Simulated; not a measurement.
# Ir4Cm2, PBE: a self-consistent calculation at fixed positions

Program: an electronic-structure code (development build), plane waves with its own PAW datasets. The cell matches entry 1524325 of the Crystallography Open Database, at 0.995 times its volume per atom.

## Input

Lengths are in Å, energies in eV and positions fractional. Keys for the starting density, mixing and convergence are left out.

```yaml
crystal:
  lattice:
    - [0.0, 3.774253, 3.774253]
    - [3.774253, 0.0, 3.774253]
    - [3.774253, 3.774253, 0.0]
  atoms:
    - { symbol: Ir, position: [0.625, 0.625, 0.625] }
    - { symbol: Ir, position: [0.125, 0.625, 0.625] }
    - { symbol: Ir, position: [0.625, 0.625, 0.125] }
    - { symbol: Ir, position: [0.625, 0.125, 0.625] }
    - { symbol: Cm, position: [0.0, 0.0, 0.0] }
    - { symbol: Cm, position: [0.25, 0.25, 0.25] }
kpoints:
  mp_grid: { grid: [4, 4, 4], shift: [0.0, 0.0, 0.0] }
magnetization:
  spin_polarized: false
scf:
  occupations: { method: fermi_dirac }
  lower_state_search: "off"
hamiltonian:
  pseudopotentials: { kind: paw }
  xc: pbe
basis:
  ecutwfc: 420
```

## Result

- Free energy: -80125.9279 eV per cell, -13354.3213 eV per atom (its zero depends on the PAW datasets)
- Energy extrapolated to zero smearing: -80125.4184 eV per cell
- Valence electrons: 104
- k-points at the start of the run: 8
- Spin: not polarised

Electrons near each atom are the smooth valence density's integral over a sphere (radii in Å: Ir 1.40, Cm 1.40). The spheres may overlap, only waves up to 11 Å⁻¹ are summed, and the values aren't ionic charges.

| Atom | Electrons |
|---|---|
| Ir 1 | 16.12 |
| Ir 2 | 16.12 |
| Ir 3 | 16.12 |
| Ir 4 | 16.12 |
| Cm 5 | 15.57 |
| Cm 6 | 15.57 |

Long-wave Fourier components of the smooth valence density, as its integral over the cell times exp(-iG·r), in electrons:

| h k l | d, Å | Re | Im |
|---|---|---|---|
| 1 1 1 | 4.358 | -5.43 | -5.43 |
| 0 0 1 | 4.358 | -5.43 | 5.43 |
| 0 1 0 | 4.358 | -5.43 | 5.43 |
| 1 0 0 | 4.358 | -5.43 | 5.43 |
| 0 1 -1 | 2.669 | 16.6 | 0.00 |
| 1 0 -1 | 2.669 | 16.6 | 0.00 |
| 1 1 2 | 2.669 | 16.6 | 0.00 |
| 1 2 1 | 2.669 | 16.6 | 0.00 |
| 1 -1 0 | 2.669 | 16.6 | 0.00 |
| 2 1 1 | 2.669 | 16.6 | 0.00 |
| 0 1 2 | 2.276 | 16.7 | 16.7 |
| 0 2 1 | 2.276 | 16.7 | 16.7 |
| 1 0 2 | 2.276 | 16.7 | 16.7 |
| 1 2 2 | 2.276 | 16.7 | -16.7 |

This state isn't known to be the ground state.
